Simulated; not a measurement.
# ITi, a composed functional: a self-consistent calculation at fixed positions

Program: an electronic-structure code (development build), plane waves with its own PAW datasets. The cell is a known structure type with other elements put in, at an estimated volume. It was generated, and needn't be a real material.

## Input

Lengths are in Å, energies in eV and positions fractional. Keys for the starting density, mixing and convergence are left out.

```yaml
crystal:
  lattice:
    - [3.508862, 0.0, 0.0]
    - [0.0, 3.508862, 0.0]
    - [0.0, 0.0, 4.929576]
  atoms:
    - { symbol: I, position: [0.0, 0.0, 0.0] }
    - { symbol: Ti, position: [0.5, 0.5, 0.5] }
kpoints:
  mp_grid: { grid: [5, 5, 4], shift: [0.5, 0.5, 0.0] }
magnetization:
  spin_polarized: false
scf:
  occupations: { method: fermi_dirac }
  lower_state_search: "off"
hamiltonian:
  pseudopotentials: { kind: paw }
  xc: { exchange: { slater: 0.66, rpbe: 0.34 }, correlation: lyp }
basis:
  ecutwfc: 420
```

## Result

- Free energy: -9820.4792 eV per cell, -4910.2396 eV per atom (its zero depends on the PAW datasets)
- Energy extrapolated to zero smearing: -9820.4005 eV per cell
- Valence electrons: 29
- k-points at the start of the run: 18
- Spin: not polarised

Electrons near each atom are the smooth valence density's integral over a sphere (radii in Å: I 1.40, Ti 1.40). The spheres may overlap, only waves up to 11 Å⁻¹ are summed, and the values aren't ionic charges.

| Atom | Electrons |
|---|---|
| I 1 | 15.02 |
| Ti 2 | 10.38 |

Long-wave Fourier components of the smooth valence density, as its integral over the cell times exp(-iG·r), in electrons:

| h k l | d, Å | Re | Im |
|---|---|---|---|
| 0 0 1 | 4.930 | 4.07 | 0.00 |
| 0 1 0 | 3.509 | 3.40 | 0.00 |
| 1 0 0 | 3.509 | 3.40 | 0.00 |
| 0 1 1 | 2.859 | 16.6 | 0.00 |
| 0 1 -1 | 2.859 | 16.6 | 0.00 |
| 1 0 1 | 2.859 | 16.6 | 0.00 |
| 1 0 -1 | 2.859 | 16.6 | 0.00 |
| 1 1 0 | 2.481 | 14.4 | 0.00 |
| 1 -1 0 | 2.481 | 14.4 | 0.00 |
| 0 0 2 | 2.465 | 14.7 | 0.00 |
| 1 1 1 | 2.216 | 1.88 | 0.00 |
| 1 1 -1 | 2.216 | 1.88 | 0.00 |
| 1 -1 1 | 2.216 | 1.88 | 0.00 |
| 1 -1 -1 | 2.216 | 1.88 | 0.00 |

This state isn't known to be the ground state.
